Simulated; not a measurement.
# Hf2Br8, a composed functional: a self-consistent calculation at fixed positions

Program: an electronic-structure code (development build), plane waves with its own PAW datasets. The cell is disordered. It was generated, and needn't be a real material.

## Input

Lengths are in Å, energies in eV and positions fractional. Keys for the starting density, mixing and convergence are left out.

```yaml
crystal:
  lattice:
    - [7.408074, 0.211043, -0.595193]
    - [0.404929, 5.88487, 0.13792]
    - [0.402627, 0.14852, 8.209136]
  atoms:
    - { symbol: Hf, position: [0.84152, 0.722479, 0.927744] }
    - { symbol: Hf, position: [0.398961, 0.062613, 0.368751] }
    - { symbol: Br, position: [0.201895, 0.900333, 0.72143] }
    - { symbol: Br, position: [0.39677, 0.712237, 0.041879] }
    - { symbol: Br, position: [0.197738, 0.282969, 0.971463] }
    - { symbol: Br, position: [0.461642, 0.469911, 0.659938] }
    - { symbol: Br, position: [0.001968, 0.373017, 0.619021] }
    - { symbol: Br, position: [0.619652, 0.240456, 0.022939] }
    - { symbol: Br, position: [0.698756, 0.492099, 0.345545] }
    - { symbol: Br, position: [0.110249, 0.571154, 0.283973] }
kpoints:
  mp_grid: { grid: [3, 3, 3], shift: [0.0, 0.0, 0.5] }
magnetization:
  spin_polarized: false
scf:
  occupations: { method: fermi_dirac }
  lower_state_search: "off"
hamiltonian:
  pseudopotentials: { kind: paw }
  xc:
    exchange: { pbe: { weight: 1.0, kappa: 1.139, mu: 0.261 } }
    correlation: lda
basis:
  ecutwfc: 420
```

## Result

- Free energy: -54537.9257 eV per cell, -5453.7926 eV per atom (its zero depends on the PAW datasets)
- Energy extrapolated to zero smearing: -54537.7148 eV per cell
- Valence electrons: 108
- k-points at the start of the run: 14
- Spin: not polarised

Electrons near each atom are the smooth valence density's integral over a sphere (radii in Å: Hf 1.40, Br 1.40). The spheres may overlap, only waves up to 11 Å⁻¹ are summed, and the values aren't ionic charges.

| Atom | Electrons |
|---|---|
| Hf 1 | 23.32 |
| Hf 2 | 23.32 |
| Br 3 | 5.95 |
| Br 4 | 5.98 |
| Br 5 | 5.97 |
| Br 6 | 5.96 |
| Br 7 | 5.93 |
| Br 8 | 5.96 |
| Br 9 | 5.95 |
| Br 10 | 5.95 |

Long-wave Fourier components of the smooth valence density, as its integral over the cell times exp(-iG·r), in electrons:

| h k l | d, Å | Re | Im |
|---|---|---|---|
| 0 0 1 | 8.207 | 9.71 | -4.10 |
| 1 0 0 | 7.397 | -8.74 | -4.91 |
| 0 1 0 | 5.867 | -0.82 | 8.18 |
| 1 0 -1 | 5.593 | 25.3 | 2.00 |
| 1 0 1 | 5.401 | 5.06 | 38.9 |
| 0 1 1 | 4.885 | -21.6 | 11.6 |
| 1 1 0 | 4.829 | -33.4 | -1.31 |
| 0 1 -1 | 4.668 | 1.27 | 31.4 |
| 1 -1 0 | 4.395 | -0.13 | -32.5 |
| 1 1 1 | 4.192 | -6.33 | 23.2 |
| 1 1 -1 | 4.132 | 0.68 | 4.21 |
| 0 0 2 | 4.104 | 11.7 | 29.8 |
| 1 -1 -1 | 3.969 | 26.1 | -15.8 |
| 1 -1 1 | 3.786 | 12.0 | 21.0 |

This state isn't known to be the ground state.
